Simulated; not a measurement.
# I6C2H2, PBEsol: a self-consistent calculation at fixed positions

Program: an electronic-structure code (development build), plane waves with its own PAW datasets. The cell is strained, with displaced atoms. It was generated, and needn't be a real material.

## Input

Lengths are in Å, energies in eV and positions fractional. Keys for the starting density, mixing and convergence are left out.

```yaml
crystal:
  lattice:
    - [3.548719, 5.944041, -0.040561]
    - [-3.541331, 5.939776, 0.021827]
    - [-0.068782, -0.011925, 7.696613]
  atoms:
    - { symbol: I, position: [0.352335, 0.689498, 0.004169] }
    - { symbol: I, position: [0.315861, 0.03805, 0.491642] }
    - { symbol: I, position: [0.952039, 0.362591, 0.001839] }
    - { symbol: I, position: [0.644409, 0.315384, 0.497735] }
    - { symbol: I, position: [0.69207, 0.960814, 0.995602] }
    - { symbol: I, position: [0.045908, 0.641788, 0.498204] }
    - { symbol: C, position: [0.660836, 0.669681, 0.100849] }
    - { symbol: C, position: [0.341762, 0.325993, 0.597428] }
    - { symbol: H, position: [0.667292, 0.660297, 0.237751] }
    - { symbol: H, position: [0.3331, 0.335619, 0.731336] }
kpoints:
  mp_grid: { grid: [3, 3, 3], shift: [0.0, 0.5, 0.0] }
magnetization:
  spin_polarized: false
scf:
  occupations: { method: gaussian, width: 0.0163 }
  lower_state_search: "off"
hamiltonian:
  pseudopotentials: { kind: paw }
  xc: pbesol
total_charge: -2
basis:
  ecutwfc: 420
```

## Result

- Free energy: -45104.2303 eV per cell, -4510.4230 eV per atom (its zero depends on the PAW datasets)
- Energy extrapolated to zero smearing: -45104.2288 eV per cell
- Valence electrons: 114
- k-points at the start of the run: 14
- Spin: not polarised

Electrons near each atom are the smooth valence density's integral over a sphere (radii in Å: I 1.40, C 1.06, H 0.66). The spheres may overlap, only waves up to 11 Å⁻¹ are summed, and the values aren't ionic charges.

| Atom | Electrons |
|---|---|
| I 1 | 15.16 |
| I 2 | 15.15 |
| I 3 | 15.14 |
| I 4 | 15.16 |
| I 5 | 15.14 |
| I 6 | 15.14 |
| C 7 | 3.86 |
| C 8 | 3.88 |
| H 9 | 0.91 |
| H 10 | 0.94 |

Long-wave Fourier components of the smooth valence density, as its integral over the cell times exp(-iG·r), in electrons:

| h k l | d, Å | Re | Im |
|---|---|---|---|
| 0 0 1 | 7.696 | -0.07 | -1.44 |
| 1 0 0 | 6.091 | -5.41 | 0.32 |
| 0 1 0 | 6.085 | -5.72 | 0.48 |
| 1 1 0 | 5.942 | -4.53 | 0.29 |
| 1 0 -1 | 4.816 | -2.39 | 15.7 |
| 0 1 1 | 4.805 | 4.46 | 15.5 |
| 0 1 -1 | 4.742 | -4.29 | 15.0 |
| 1 0 1 | 4.738 | 4.07 | 16.0 |
| 1 1 -1 | 4.710 | 5.65 | -14.3 |
| 1 1 1 | 4.696 | -5.07 | -14.7 |
| 0 0 2 | 3.848 | 72.8 | -4.12 |
| 1 -1 0 | 3.545 | -27.5 | -0.72 |
| 2 1 0 | 3.460 | -25.6 | 0.44 |
| 1 2 0 | 3.456 | -24.4 | 0.71 |

This state isn't known to be the ground state.
